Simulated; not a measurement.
# Ba2Ge2Se2Cd2Te2, PBEsol: a self-consistent calculation at fixed positions

Program: an electronic-structure code (development build), plane waves with its own PAW datasets. The cell is a stack of two films. It was generated, and needn't be a real material.

## Input

Lengths are in Å, energies in eV and positions fractional. Keys for the starting density, mixing and convergence are left out.

```yaml
crystal:
  lattice:
    - [4.475226, -0.028353, -0.012301]
    - [2.213059, 3.89695, -0.023399]
    - [-0.04656, -0.075389, 16.706562]
  atoms:
    - { symbol: Ba, position: [0.366224, 0.108216, 0.471784] }
    - { symbol: Ba, position: [0.352995, 0.119597, 0.205518] }
    - { symbol: Ge, position: [0.658739, 0.468813, 0.079639] }
    - { symbol: Ge, position: [0.06129, 0.705636, 0.322029] }
    - { symbol: Se, position: [0.728643, 0.434028, 0.338799] }
    - { symbol: Se, position: [0.09181, 0.76547, 0.057113] }
    - { symbol: Cd, position: [0.495623, 0.414198, 0.631222] }
    - { symbol: Cd, position: [0.736711, 0.792623, 0.839908] }
    - { symbol: Te, position: [0.824829, 0.699849, 0.667769] }
    - { symbol: Te, position: [0.087657, 0.058905, 0.877096] }
kpoints:
  mp_grid: { grid: [5, 5, 1], shift: [0.5, 0.0, 0.5] }
magnetization:
  spin_polarized: true
scf:
  occupations: { method: fermi_dirac }
hamiltonian:
  pseudopotentials: { kind: paw }
  xc: pbesol
basis:
  ecutwfc: 420
```

## Result

- Free energy: -61254.4622 eV per cell, -6125.4462 eV per atom (its zero depends on the PAW datasets)
- Energy extrapolated to zero smearing: -61254.3624 eV per cell
- Valence electrons: 152
- k-points at the start of the run: 13
- Spin: collinear, with every site's spin moment under 0.01 μB

Electrons near each atom are the smooth valence density's integral over a sphere (radii in Å: Ba 1.40, Ge 1.40, Se 1.40, Cd 1.40, Te 1.40). The spheres may overlap, only waves up to 11 Å⁻¹ are summed, and the values aren't ionic charges.

| Atom | Electrons |
|---|---|
| Ba 1 | 7.38 |
| Ba 2 | 7.42 |
| Ge 3 | 12.87 |
| Ge 4 | 12.98 |
| Se 5 | 15.11 |
| Se 6 | 15.02 |
| Cd 7 | 18.96 |
| Cd 8 | 18.93 |
| Te 9 | 14.28 |
| Te 10 | 14.26 |

Long-wave Fourier components of the smooth valence density, as its integral over the cell times exp(-iG·r), in electrons:

| h k l | d, Å | Re | Im |
|---|---|---|---|
| 0 0 1 | 16.706 | 6.40 | 6.81 |
| 0 0 2 | 8.353 | -12.2 | 1.78 |
| 0 0 3 | 5.569 | 23.0 | 0.25 |
| 0 0 4 | 4.176 | -50.5 | -34.4 |
| 0 1 0 | 3.911 | -18.6 | 23.0 |
| 1 0 0 | 3.905 | 4.84 | 22.0 |
| 1 1 0 | 3.863 | 6.88 | 4.37 |
| 0 1 -1 | 3.815 | 25.1 | 3.93 |
| 1 0 -1 | 3.803 | 30.4 | 5.10 |
| 1 0 1 | 3.803 | 4.69 | -7.65 |
| 0 1 1 | 3.800 | 8.40 | 25.9 |
| 1 1 -1 | 3.772 | 10.8 | 7.71 |
| 1 1 1 | 3.756 | 2.54 | -23.2 |
| 0 1 -2 | 3.554 | 9.71 | -31.6 |

This state isn't known to be the ground state.
